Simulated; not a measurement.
# Bi2Se5ZnI2, PBE: a self-consistent calculation at fixed positions

Program: an electronic-structure code (development build), plane waves with its own PAW datasets. The cell is a crystal's, with a point defect. It was generated, and needn't be a real material.

## Input

Lengths are in Å, energies in eV and positions fractional. Keys for the starting density, mixing and convergence are left out.

```yaml
crystal:
  lattice:
    - [-0.036803, 3.988053, -0.048753]
    - [6.726999, -2.053984, 0.182383]
    - [-0.082018, 0.117156, -9.906479]
  atoms:
    - { symbol: Bi, position: [0.300036, 0.575641, 0.308735] }
    - { symbol: Bi, position: [0.71307, 0.426766, 0.688989] }
    - { symbol: Se, position: [0.012253, 0.00397, 0.489401] }
    - { symbol: Zn, position: [0.004456, 0.017035, 0.996698] }
    - { symbol: I, position: [0.349106, 0.70182, 0.925142] }
    - { symbol: I, position: [0.624106, 0.279523, 0.082216] }
    - { symbol: Se, position: [0.920367, 0.841968, 0.251765] }
    - { symbol: Se, position: [0.087757, 0.165786, 0.742695] }
    - { symbol: Se, position: [0.342792, 0.715236, 0.556811] }
    - { symbol: Se, position: [0.633088, 0.290241, 0.441937] }
kpoints:
  mp_grid: { grid: [5, 3, 2], shift: [0.0, 0.5, 0.5] }
magnetization:
  spin_polarized: false
scf:
  occupations: { method: fermi_dirac }
  lower_state_search: "off"
hamiltonian:
  pseudopotentials: { kind: paw }
  xc: pbe
basis:
  ecutwfc: 420
```

## Result

- Free energy: -70484.5315 eV per cell, -7048.4531 eV per atom (its zero depends on the PAW datasets)
- Energy extrapolated to zero smearing: -70484.4628 eV per cell
- Valence electrons: 156
- k-points at the start of the run: 15
- Spin: not polarised

Electrons near each atom are the smooth valence density's integral over a sphere (radii in Å: Bi 1.40, Se 1.40, Zn 1.40, I 1.40). The spheres may overlap, only waves up to 11 Å⁻¹ are summed, and the values aren't ionic charges.

| Atom | Electrons |
|---|---|
| Bi 1 | 12.81 |
| Bi 2 | 12.81 |
| Se 3 | 14.81 |
| Zn 4 | 10.95 |
| I 5 | 15.07 |
| I 6 | 15.10 |
| Se 7 | 15.02 |
| Se 8 | 15.03 |
| Se 9 | 14.96 |
| Se 10 | 14.99 |

Long-wave Fourier components of the smooth valence density, as its integral over the cell times exp(-iG·r), in electrons:

| h k l | d, Å | Re | Im |
|---|---|---|---|
| 0 0 1 | 9.900 | -15.3 | -1.61 |
| 0 1 0 | 6.706 | 3.83 | -2.01 |
| 0 1 -1 | 5.635 | -7.14 | 1.24 |
| 0 1 1 | 5.473 | 15.1 | -2.28 |
| 0 0 2 | 4.950 | 15.5 | 0.52 |
| 0 1 -2 | 4.044 | 25.2 | -0.77 |
| 0 1 2 | 3.924 | 2.81 | 0.23 |
| 1 -1 0 | 3.840 | 10.2 | -1.56 |
| 1 0 0 | 3.803 | 7.04 | -4.00 |
| 1 -1 1 | 3.619 | -10.0 | 0.76 |
| 1 0 1 | 3.566 | 9.43 | 1.78 |
| 1 -1 -1 | 3.542 | 10.1 | 4.00 |
| 1 0 -1 | 3.534 | -11.4 | -0.92 |
| 0 2 0 | 3.353 | -19.9 | -3.71 |

This state isn't known to be the ground state.
